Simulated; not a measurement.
# K2NaF6Pb, BLYP: a self-consistent calculation at fixed positions

Program: an electronic-structure code (development build), plane waves with its own PAW datasets. The cell is a known structure type with other elements put in, then strained and with its atoms displaced. It was generated, and needn't be a real material.

## Input

Lengths are in Å, energies in eV and positions fractional. Keys for the starting density, mixing and convergence are left out.

```yaml
crystal:
  lattice:
    - [-0.034039, 4.398649, 4.372828]
    - [4.443322, -0.05237, 4.391159]
    - [4.392081, 4.365739, -0.001129]
  atoms:
    - { symbol: K, position: [0.250896, 0.250754, 0.269691] }
    - { symbol: K, position: [0.755774, 0.731925, 0.764168] }
    - { symbol: Na, position: [0.482735, 0.516809, 0.511937] }
    - { symbol: F, position: [0.742674, 0.241102, 0.263535] }
    - { symbol: F, position: [0.234909, 0.745572, 0.229434] }
    - { symbol: F, position: [0.244926, 0.765988, 0.764712] }
    - { symbol: F, position: [0.774427, 0.244093, 0.762083] }
    - { symbol: F, position: [0.250766, 0.237136, 0.762225] }
    - { symbol: F, position: [0.730387, 0.761296, 0.249875] }
    - { symbol: Pb, position: [0.0056, 0.999213, 0.980378] }
kpoints:
  mp_grid: { grid: [4, 4, 4], shift: [0.0, 0.0, 0.5] }
magnetization:
  spin_polarized: false
scf:
  occupations: { method: fermi_dirac }
  lower_state_search: "off"
hamiltonian:
  pseudopotentials: { kind: paw }
  xc: blyp
basis:
  ecutwfc: 420
```

## Result

- Free energy: -21383.4444 eV per cell, -2138.3444 eV per atom (its zero depends on the PAW datasets)
- Energy extrapolated to zero smearing: -21383.3923 eV per cell
- Valence electrons: 83
- k-points at the start of the run: 32
- Spin: not polarised

Electrons near each atom are the smooth valence density's integral over a sphere (radii in Å: K 1.40, Na 1.40, F 0.96, Pb 1.40). The spheres may overlap, only waves up to 11 Å⁻¹ are summed, and the values aren't ionic charges.

| Atom | Electrons |
|---|---|
| K 1 | 7.79 |
| K 2 | 7.79 |
| Na 3 | 8.48 |
| F 4 | 6.66 |
| F 5 | 6.70 |
| F 6 | 6.75 |
| F 7 | 6.74 |
| F 8 | 6.71 |
| F 9 | 6.68 |
| Pb 10 | 12.35 |

Long-wave Fourier components of the smooth valence density, as its integral over the cell times exp(-iG·r), in electrons:

| h k l | d, Å | Re | Im |
|---|---|---|---|
| 0 1 0 | 5.137 | 4.17 | 0.79 |
| 1 0 0 | 5.109 | 3.77 | -1.23 |
| 0 0 1 | 5.059 | 4.41 | 1.77 |
| 1 1 1 | 5.057 | 7.34 | 1.39 |
| 0 1 1 | 4.434 | 17.1 | 2.32 |
| 1 0 1 | 4.408 | 17.5 | 2.44 |
| 1 1 0 | 4.383 | 17.0 | -1.27 |
| 1 -1 0 | 3.157 | 13.6 | 0.98 |
| 1 2 1 | 3.123 | 13.3 | 0.74 |
| 0 1 -1 | 3.115 | 13.5 | 0.77 |
| 1 0 -1 | 3.111 | 13.5 | -2.23 |
| 2 1 1 | 3.101 | 14.2 | -1.62 |
| 1 1 2 | 3.096 | 13.9 | -0.16 |
| 0 2 1 | 2.688 | 0.30 | 2.78 |

This state isn't known to be the ground state.
